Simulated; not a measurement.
# Sc2Ge2Au2, PBE: a self-consistent calculation at fixed positions

Program: an electronic-structure code (development build), plane waves with its own PAW datasets. The cell matches entry 1510169 of the Crystallography Open Database, at 0.987 times its volume per atom.

## Input

Lengths are in Å, energies in eV and positions fractional. Keys for the starting density, mixing and convergence are left out.

```yaml
crystal:
  lattice:
    - [2.144531, 3.714437, 0.0]
    - [-2.144531, 3.714437, 0.0]
    - [0.0, 0.0, 6.815391]
  atoms:
    - { symbol: Sc, position: [0.0, 0.0, 0.0012] }
    - { symbol: Sc, position: [0.0, 0.0, 0.5012] }
    - { symbol: Ge, position: [0.3333, 0.3334, 0.298] }
    - { symbol: Ge, position: [0.6666, 0.6667, 0.798] }
    - { symbol: Au, position: [0.3333, 0.3334, 0.7] }
    - { symbol: Au, position: [0.6666, 0.6667, 0.2] }
kpoints:
  mp_grid: { grid: [5, 5, 3], shift: [0.0, 0.0, 0.5] }
magnetization:
  spin_polarized: false
scf:
  occupations: { method: gaussian, width: 0.022 }
  lower_state_search: "off"
hamiltonian:
  pseudopotentials: { kind: paw }
  xc: pbe
basis:
  ecutwfc: 420
```

## Result

- Free energy: -39164.5500 eV per cell, -6527.4250 eV per atom (its zero depends on the PAW datasets)
- Energy extrapolated to zero smearing: -39164.5491 eV per cell
- Valence electrons: 88
- k-points at the start of the run: 24
- Spin: not polarised

Electrons near each atom are the smooth valence density's integral over a sphere (radii in Å: Sc 1.40, Ge 1.40, Au 1.40). The spheres may overlap, only waves up to 11 Å⁻¹ are summed, and the values aren't ionic charges.

| Atom | Electrons |
|---|---|
| Sc 1 | 9.58 |
| Sc 2 | 9.58 |
| Ge 3 | 13.19 |
| Ge 4 | 13.19 |
| Au 5 | 18.14 |
| Au 6 | 18.14 |

Long-wave Fourier components of the smooth valence density, as its integral over the cell times exp(-iG·r), in electrons:

| h k l | d, Å | Re | Im |
|---|---|---|---|
| 1 1 0 | 3.714 | -9.69 | 0.00 |
| 0 1 0 | 3.714 | -9.70 | 0.01 |
| 1 0 0 | 3.714 | -9.70 | -0.01 |
| 0 0 2 | 3.408 | -24.0 | -3.66 |
| 1 1 1 | 3.261 | -3.90 | -12.0 |
| 1 1 -1 | 3.261 | 3.90 | -12.0 |
| 0 1 1 | 3.261 | 3.90 | 12.0 |
| 0 1 -1 | 3.261 | -3.89 | 12.0 |
| 1 0 1 | 3.261 | 3.89 | 12.0 |
| 1 0 -1 | 3.261 | -3.90 | 12.0 |
| 1 1 2 | 2.511 | 25.6 | 0.60 |
| 1 1 -2 | 2.511 | 25.6 | -0.60 |
| 0 1 2 | 2.511 | 25.6 | 0.60 |
| 0 1 -2 | 2.511 | 25.6 | -0.61 |

This state isn't known to be the ground state.
